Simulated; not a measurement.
# BeSe, HSE06 with spin-orbit coupling: a self-consistent calculation at fixed positions

Program: an electronic-structure code (development build), plane waves with its own PAW datasets. The cell is a known structure type with other elements put in, then strained and with its atoms displaced. It was generated, and needn't be a real material.

## Input

Lengths are in Å, energies in eV and positions fractional. Keys for the starting density, mixing and convergence are left out.

```yaml
crystal:
  lattice:
    - [0.011218, 2.568645, 2.620862]
    - [2.507457, 0.045147, 2.586933]
    - [2.562712, 2.58997, -0.010107]
  atoms:
    - { symbol: Be, position: [0.977684, 0.014072, 0.019476] }
    - { symbol: Se, position: [0.176746, 0.255171, 0.303641] }
kpoints:
  mp_grid: { grid: [4, 4, 4], shift: [0, 0, 0] }
magnetization:
  noncollinear: true
  spin_orbit: true
scf:
  occupations: { method: fermi_dirac, width: 0.0138 }
hamiltonian:
  pseudopotentials: { kind: paw_fr }
  xc: hse06
basis:
  ecutwfc: 420
```

## Result

The hybrid ran on the mesh above. Its free energy and density were then corrected to a 6×6×6 mesh, by adding the change that a PBE run showed between the two meshes.

- Free energy: -5564.3118 eV per cell, -2782.1559 eV per atom (its zero depends on the PAW datasets)
- Valence electrons: 18
- k-points at the start of the run: 36
- Spin: spinor wavefunctions, with every site's spin moment under 0.01 μB

Electrons near each atom are the smooth valence density's integral over a sphere (radii in Å: Be 1.31, Se 1.40). The spheres may overlap, only waves up to 11 Å⁻¹ are summed, and the values aren't ionic charges.

| Atom | Electrons |
|---|---|
| Be 1 | 2.18 |
| Se 2 | 15.30 |

Long-wave Fourier components of the smooth valence density, as its integral over the cell times exp(-iG·r), in electrons:

| h k l | d, Å | Re | Im |
|---|---|---|---|
| 0 0 1 | 2.995 | -3.08 | -10.4 |
| 1 1 1 | 2.979 | -0.46 | 10.8 |
| 1 0 0 | 2.960 | 5.33 | -9.63 |
| 0 1 0 | 2.909 | 0.15 | -10.7 |
| 1 1 0 | 2.609 | -8.67 | -4.09 |
| 1 0 1 | 2.556 | -9.34 | -1.20 |
| 0 1 1 | 2.529 | -8.70 | 3.43 |
| 2 1 1 | 1.835 | 6.05 | 3.69 |
| 1 0 -1 | 1.831 | 4.96 | 5.05 |
| 1 1 2 | 1.822 | 6.76 | -1.70 |
| 0 1 -1 | 1.817 | 6.65 | 2.10 |
| 1 2 1 | 1.800 | 6.89 | 0.41 |
| 1 -1 0 | 1.774 | 6.04 | 3.22 |
| 2 1 0 | 1.573 | -4.67 | 3.64 |

This state isn't known to be the ground state.
